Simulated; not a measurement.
# S3Bi4Cl4, PBE: a self-consistent calculation at fixed positions

Program: an electronic-structure code (development build), plane waves with its own PAW datasets. The cell is a crystal's, with a point defect. It was generated, and needn't be a real material.

## Input

Lengths are in Å, energies in eV and positions fractional. Keys for the starting density, mixing and convergence are left out.

```yaml
crystal:
  lattice:
    - [7.918994, -0.17812, -0.160445]
    - [-0.09182, 4.225923, -0.085319]
    - [-0.206839, -0.213367, 10.054545]
  atoms:
    - { symbol: S, position: [0.860523, 0.275945, 0.958083] }
    - { symbol: S, position: [0.698057, 0.821173, 0.429534] }
    - { symbol: S, position: [0.242593, 0.767364, 0.028818] }
    - { symbol: Bi, position: [0.129975, 0.202891, 0.861062] }
    - { symbol: Bi, position: [0.368487, 0.720811, 0.356541] }
    - { symbol: Bi, position: [0.583552, 0.221865, 0.616957] }
    - { symbol: Bi, position: [0.865833, 0.76538, 0.131228] }
    - { symbol: Cl, position: [0.535275, 0.288891, 0.20862] }
    - { symbol: Cl, position: [0.975213, 0.771788, 0.661152] }
    - { symbol: Cl, position: [0.04018, 0.288478, 0.322736] }
    - { symbol: Cl, position: [0.468161, 0.825564, 0.816396] }
kpoints:
  mp_grid: { grid: [3, 4, 2], shift: [0.0, 0.5, 0.0] }
magnetization:
  spin_polarized: false
scf:
  occupations: { method: fermi_dirac }
  lower_state_search: "off"
hamiltonian:
  pseudopotentials: { kind: paw }
  xc: pbe
basis:
  ecutwfc: 420
```

## Result

- Free energy: -56614.5472 eV per cell, -5146.7770 eV per atom (its zero depends on the PAW datasets)
- Energy extrapolated to zero smearing: -56614.5370 eV per cell
- Valence electrons: 106
- k-points at the start of the run: 12
- Spin: not polarised

Electrons near each atom are the smooth valence density's integral over a sphere (radii in Å: S 1.32, Bi 1.40, Cl 1.28). The spheres may overlap, only waves up to 11 Å⁻¹ are summed, and the values aren't ionic charges.

| Atom | Electrons |
|---|---|
| S 1 | 5.35 |
| S 2 | 5.13 |
| S 3 | 5.11 |
| Bi 4 | 12.67 |
| Bi 5 | 12.54 |
| Bi 6 | 12.57 |
| Bi 7 | 12.49 |
| Cl 8 | 6.15 |
| Cl 9 | 6.12 |
| Cl 10 | 6.12 |
| Cl 11 | 6.14 |

Long-wave Fourier components of the smooth valence density, as its integral over the cell times exp(-iG·r), in electrons:

| h k l | d, Å | Re | Im |
|---|---|---|---|
| 0 0 1 | 10.042 | 3.14 | -3.69 |
| 1 0 0 | 7.908 | -0.58 | 0.44 |
| 1 0 -1 | 6.344 | 16.8 | -5.50 |
| 1 0 1 | 6.089 | 21.9 | -2.54 |
| 0 0 2 | 5.021 | -7.59 | 4.47 |
| 1 0 -2 | 4.322 | -22.0 | 3.91 |
| 0 1 0 | 4.220 | 6.01 | 3.54 |
| 1 0 2 | 4.160 | 27.2 | 4.83 |
| 2 0 0 | 3.954 | 12.5 | 1.10 |
| 0 1 -1 | 3.951 | -13.7 | -8.90 |
| 0 1 1 | 3.832 | 16.3 | 6.60 |
| 1 -1 0 | 3.795 | -1.14 | 1.85 |
| 2 0 -1 | 3.733 | -25.6 | 0.25 |
| 1 1 0 | 3.655 | 0.99 | 0.39 |

This state isn't known to be the ground state.
